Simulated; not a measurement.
# Ge2Zn2P4, BLYP: a self-consistent calculation at fixed positions

Program: an electronic-structure code (development build), plane waves with its own PAW datasets. The cell is strained, with displaced atoms. It was generated, and needn't be a real material.

## Input

Lengths are in Å, energies in eV and positions fractional. Keys for the starting density, mixing and convergence are left out.

```yaml
crystal:
  lattice:
    - [-0.036889, 5.389232, -0.026172]
    - [5.262278, -0.036889, 0.118864]
    - [2.495572, 2.70196, -5.284594]
  atoms:
    - { symbol: Ge, position: [0.506419, 0.506352, 0.995789] }
    - { symbol: Ge, position: [0.244596, 0.732522, 0.512727] }
    - { symbol: Zn, position: [0.991479, 0.999767, 0.003754] }
    - { symbol: Zn, position: [0.777571, 0.246142, 0.491279] }
    - { symbol: P, position: [0.392305, 0.387957, 0.736677] }
    - { symbol: P, position: [0.613512, 0.134458, 0.25021] }
    - { symbol: P, position: [0.872809, 0.874462, 0.750308] }
    - { symbol: P, position: [0.135471, 0.616323, 0.260442] }
kpoints:
  mp_grid: { grid: [4, 4, 4], shift: [0.5, 0.0, 0.5] }
magnetization:
  spin_polarized: false
scf:
  occupations: { method: fermi_dirac, width: 0.0273 }
  lower_state_search: "off"
hamiltonian:
  pseudopotentials: { kind: paw }
  xc: blyp
basis:
  ecutwfc: 420
```

## Result

- Free energy: -18307.2197 eV per cell, -2288.4025 eV per atom (its zero depends on the PAW datasets)
- Energy extrapolated to zero smearing: -18307.2197 eV per cell
- Valence electrons: 72
- k-points at the start of the run: 32
- Spin: not polarised

Electrons near each atom are the smooth valence density's integral over a sphere (radii in Å: Ge 1.40, Zn 1.40, P 1.39). The spheres may overlap, only waves up to 11 Å⁻¹ are summed, and the values aren't ionic charges.

| Atom | Electrons |
|---|---|
| Ge 1 | 13.44 |
| Ge 2 | 13.44 |
| Zn 3 | 11.62 |
| Zn 4 | 11.79 |
| P 5 | 4.79 |
| P 6 | 4.75 |
| P 7 | 4.85 |
| P 8 | 4.88 |

Long-wave Fourier components of the smooth valence density, as its integral over the cell times exp(-iG·r), in electrons:

| h k l | d, Å | Re | Im |
|---|---|---|---|
| 0 0 1 | 5.327 | -0.49 | 0.43 |
| 1 0 1 | 4.827 | -2.73 | 2.46 |
| 0 1 0 | 4.801 | -3.01 | 1.86 |
| 1 0 0 | 4.791 | 0.03 | -0.67 |
| 0 1 1 | 4.634 | -2.05 | -1.47 |
| 1 -1 0 | 3.789 | 0.26 | 3.08 |
| 1 1 1 | 3.738 | 0.06 | -0.01 |
| 1 -1 1 | 3.145 | 37.0 | 5.88 |
| 1 1 0 | 3.097 | 37.0 | 7.68 |
| 1 -1 -1 | 3.033 | 36.1 | -9.24 |
| 1 1 2 | 3.024 | 36.1 | -8.19 |
| 0 1 -1 | 3.006 | 1.42 | -0.18 |
| 1 0 2 | 2.978 | -1.54 | -0.75 |
| 1 0 -1 | 2.953 | -3.76 | 2.74 |

This state isn't known to be the ground state.
